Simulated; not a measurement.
# Pb2Ga4O8, PBE: a self-consistent calculation at fixed positions

Program: an electronic-structure code (development build), plane waves with its own PAW datasets. The cell matches entry 2002297 of the Crystallography Open Database, at 1.006 times its volume per atom.

## Input

Lengths are in Å, energies in eV and positions fractional. Keys for the starting density, mixing and convergence are left out.

```yaml
crystal:
  lattice:
    - [2.862704, 0.0, 4.574931]
    - [0.0, 8.591849, 0.0]
    - [-2.534881, 0.0, 4.574931]
  atoms:
    - { symbol: Pb, position: [0.0599, 0.25, 0.9703] }
    - { symbol: Pb, position: [0.947, 0.7501, 0.027] }
    - { symbol: Ga, position: [0.3488, 0.0535, 0.3639] }
    - { symbol: Ga, position: [0.6585, 0.9486, 0.7095] }
    - { symbol: Ga, position: [0.6576, 0.5523, 0.7098] }
    - { symbol: Ga, position: [0.3478, 0.4476, 0.364] }
    - { symbol: O, position: [0.3684, 0.0607, 0.0031] }
    - { symbol: O, position: [0.3668, 0.4426, 0.9999] }
    - { symbol: O, position: [0.0042, 0.9985, 0.6711] }
    - { symbol: O, position: [0.001, 0.5028, 0.6714] }
    - { symbol: O, position: [0.6349, 0.8408, 0.3663] }
    - { symbol: O, position: [0.6399, 0.5608, 0.3643] }
    - { symbol: O, position: [0.6242, 0.7523, 0.8641] }
    - { symbol: O, position: [0.3868, 0.2494, 0.4838] }
kpoints:
  mp_grid: { grid: [4, 2, 4], shift: [0.0, 0.0, 0.0] }
magnetization:
  spin_polarized: false
scf:
  occupations: { method: fermi_dirac, width: 0.0519 }
  lower_state_search: "off"
hamiltonian:
  pseudopotentials: { kind: paw }
  xc: pbe
basis:
  ecutwfc: 420
```

## Result

- Free energy: -43484.5109 eV per cell, -3106.0365 eV per atom (its zero depends on the PAW datasets)
- Energy extrapolated to zero smearing: -43484.5109 eV per cell
- Valence electrons: 128
- k-points at the start of the run: 20
- Spin: not polarised

Electrons near each atom are the smooth valence density's integral over a sphere (radii in Å: Pb 1.40, Ga 1.40, O 0.95). The spheres may overlap, only waves up to 11 Å⁻¹ are summed, and the values aren't ionic charges.

| Atom | Electrons |
|---|---|
| Pb 1 | 11.87 |
| Pb 2 | 12.23 |
| Ga 3 | 12.88 |
| Ga 4 | 13.03 |
| Ga 5 | 13.34 |
| Ga 6 | 13.24 |
| O 7 | 5.72 |
| O 8 | 5.73 |
| O 9 | 5.72 |
| O 10 | 5.73 |
| O 11 | 5.66 |
| O 12 | 5.72 |
| O 13 | 5.76 |
| O 14 | 5.74 |

Long-wave Fourier components of the smooth valence density, as the integral over the cell of the density times exp(-iG·r), in electrons:

| h k l | d, Å | Re | Im |
|---|---|---|---|
| 0 1 0 | 8.592 | -2.30 | 3.02 |
| 1 0 0 | 4.721 | -16.2 | 0.33 |
| 0 0 1 | 4.576 | -2.41 | 9.66 |
| 1 0 1 | 4.575 | -2.39 | 9.73 |
| 0 2 0 | 4.296 | 22.6 | 0.87 |
| 1 1 0 | 4.138 | -31.1 | -2.29 |
| 1 -1 0 | 4.138 | 33.4 | -0.78 |
| 0 1 1 | 4.039 | -6.71 | 4.89 |
| 0 1 -1 | 4.039 | 9.32 | 1.84 |
| 1 1 1 | 4.038 | 7.32 | -2.39 |
| 1 -1 1 | 4.038 | -11.5 | 3.01 |
| 1 2 0 | 3.177 | -21.3 | -4.12 |
| 1 -2 0 | 3.177 | -19.4 | -2.82 |
| 0 2 1 | 3.132 | -24.7 | 6.34 |

This state isn't known to be the ground state.
